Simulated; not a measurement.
# VC2N2Te2, PBE with spin-orbit coupling: a self-consistent calculation at fixed positions

Program: an electronic-structure code (development build), plane waves with its own PAW datasets. The cell is a known structure type with other elements put in, at an estimated volume. It was generated, and needn't be a real material.

## Input

Lengths are in Å, energies in eV and positions fractional. Keys for the starting density, mixing and convergence are left out.

```yaml
crystal:
  lattice:
    - [4.215686, 0.0, 0.0]
    - [1.787616, 5.58427, 0.0]
    - [0.561146, 1.189673, 6.398306]
  atoms:
    - { symbol: V, position: [0.0, 0.0, 0.0], spin: 2, spin_axis: [0.08591, 0.18213, 0.97952] }
    - { symbol: C, position: [0.22451, 0.51547, 0.78756] }
    - { symbol: C, position: [0.77549, 0.48453, 0.21244] }
    - { symbol: "N", position: [0.84415, 0.28463, 0.15861] }
    - { symbol: "N", position: [0.15585, 0.71537, 0.84139] }
    - { symbol: Te, position: [0.32667, 0.22294, 0.71543] }
    - { symbol: Te, position: [0.67333, 0.77706, 0.28457] }
kpoints:
  mp_grid: { grid: [5, 4, 3], shift: [0.0, 0.0, 0.5] }
magnetization:
  noncollinear: true
  spin_orbit: true
scf:
  occupations: { method: fermi_dirac }
hamiltonian:
  pseudopotentials: { kind: paw_fr }
  xc: pbe
basis:
  ecutwfc: 420
```

## Result

- Free energy: -18143.5769 eV per cell, -2591.9396 eV per atom (its zero depends on the PAW datasets)
- Energy extrapolated to zero smearing: -18143.5597 eV per cell
- Valence electrons: 63
- k-points at the start of the run: 31
- Spin: spinor wavefunctions
- Total spin moment of the cell: about (-2.1, -0.8, 1.9) μB

Electrons near each atom are the smooth valence density's integral over a sphere (radii in Å: V 1.40, C 1.06, N 1.02, Te 1.40). The spheres may overlap, only waves up to 11 Å⁻¹ are summed, and the values aren't ionic charges. The spin moments are the program's own, under a smooth weight round each atom that overlaps its neighbours', so an atom can show some of a neighbour's spin and they needn't add up to the total.

| Atom | Electrons | Spin moment (x, y, z), μB |
|---|---|---|
| V 1 | 12.24 | -1.55, -0.58, 1.38 |
| C 2 | 4.68 | -0.08, -0.03, 0.07 |
| C 3 | 4.68 | -0.08, -0.03, 0.07 |
| N 4 | 5.20 | -0.05, -0.02, 0.05 |
| N 5 | 5.20 | -0.05, -0.02, 0.05 |
| Te 6 | 14.59 | -0.01, -0.01, 0.01 |
| Te 7 | 14.59 | -0.01, -0.01, 0.01 |

Long-wave Fourier components of the smooth valence density, as its integral over the cell times exp(-iG·r), in electrons:

| h k l | d, Å | Re | Im |
|---|---|---|---|
| 0 0 1 | 6.398 | 12.2 | 0.00 |
| 0 1 0 | 5.490 | 7.04 | 0.00 |
| 0 1 1 | 4.603 | 23.4 | 0.00 |
| 1 0 0 | 4.013 | 4.62 | 0.00 |
| 0 1 -1 | 3.834 | -8.04 | 0.00 |
| 1 1 0 | 3.821 | -6.62 | 0.00 |
| 1 1 1 | 3.526 | 0.32 | 0.00 |
| 1 0 1 | 3.442 | 41.8 | 0.00 |
| 1 0 -1 | 3.360 | -14.3 | 0.00 |
| 0 0 2 | 3.199 | -16.3 | 0.00 |
| 1 1 -1 | 3.080 | 29.2 | 0.00 |
| 0 1 2 | 3.014 | -3.92 | 0.00 |
| 1 -1 0 | 2.863 | 15.5 | 0.00 |
| 0 2 0 | 2.745 | -10.3 | 0.00 |

This state isn't known to be the ground state.
